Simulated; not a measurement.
# Sc6RhTe2, PBE: a self-consistent calculation at fixed positions

Program: an electronic-structure code (development build), plane waves with its own PAW datasets. The cell is disordered. It was generated, and needn't be a real material.

## Input

Lengths are in Å, energies in eV and positions fractional. Keys for the starting density, mixing and convergence are left out.

```yaml
crystal:
  lattice:
    - [5.090646, -1.011375, -0.411723]
    - [0.450922, 6.433677, 0.453379]
    - [0.309437, 0.336859, 6.155659]
  atoms:
    - { symbol: Sc, position: [0.514506, 0.517981, 0.839868] }
    - { symbol: Sc, position: [0.683527, 0.674862, 0.386862] }
    - { symbol: Sc, position: [0.758848, 0.283507, 0.213523] }
    - { symbol: Sc, position: [0.993742, 0.40772, 0.675566] }
    - { symbol: Sc, position: [0.513583, 0.926229, 0.995308] }
    - { symbol: Sc, position: [0.224058, 0.865638, 0.576669] }
    - { symbol: Rh, position: [0.039735, 0.055274, 0.979125] }
    - { symbol: Te, position: [0.751054, 0.020774, 0.601123] }
    - { symbol: Te, position: [0.2766, 0.394775, 0.262649] }
kpoints:
  mp_grid: { grid: [4, 3, 3], shift: [0.0, 0.5, 0.5] }
magnetization:
  spin_polarized: false
scf:
  occupations: { method: fermi_dirac }
  lower_state_search: "off"
hamiltonian:
  pseudopotentials: { kind: paw }
  xc: pbe
basis:
  ecutwfc: 420
```

## Result

- Free energy: -33177.7915 eV per cell, -3686.4213 eV per atom (its zero depends on the PAW datasets)
- Energy extrapolated to zero smearing: -33177.5924 eV per cell
- Valence electrons: 115
- k-points at the start of the run: 19
- Spin: not polarised

Electrons near each atom are the smooth valence density's integral over a sphere (radii in Å: Sc 1.40, Rh 1.40, Te 1.40). The spheres may overlap, only waves up to 11 Å⁻¹ are summed, and the values aren't ionic charges.

| Atom | Electrons |
|---|---|
| Sc 1 | 9.65 |
| Sc 2 | 9.78 |
| Sc 3 | 9.83 |
| Sc 4 | 9.71 |
| Sc 5 | 9.71 |
| Sc 6 | 9.60 |
| Rh 7 | 16.18 |
| Te 8 | 14.45 |
| Te 9 | 14.27 |

Long-wave Fourier components of the smooth valence density, as its integral over the cell times exp(-iG·r), in electrons:

| h k l | d, Å | Re | Im |
|---|---|---|---|
| 0 1 0 | 6.361 | 8.27 | -9.14 |
| 0 0 1 | 6.120 | -0.30 | 2.10 |
| 1 0 0 | 5.160 | 1.56 | 6.79 |
| 0 1 1 | 4.711 | -1.28 | 2.97 |
| 1 -1 0 | 4.281 | 9.92 | 21.9 |
| 0 1 -1 | 4.161 | 15.9 | -21.0 |
| 1 0 -1 | 3.993 | 1.51 | -13.5 |
| 1 0 1 | 3.899 | -4.07 | -1.58 |
| 1 1 0 | 3.780 | 9.86 | -6.68 |
| 1 -1 -1 | 3.692 | 11.7 | 5.94 |
| 1 -1 1 | 3.349 | 8.05 | -7.15 |
| 1 1 1 | 3.299 | 13.3 | -3.36 |
| 0 2 0 | 3.180 | 22.8 | 13.5 |
| 1 1 -1 | 3.139 | 2.90 | -15.5 |

This state isn't known to be the ground state.
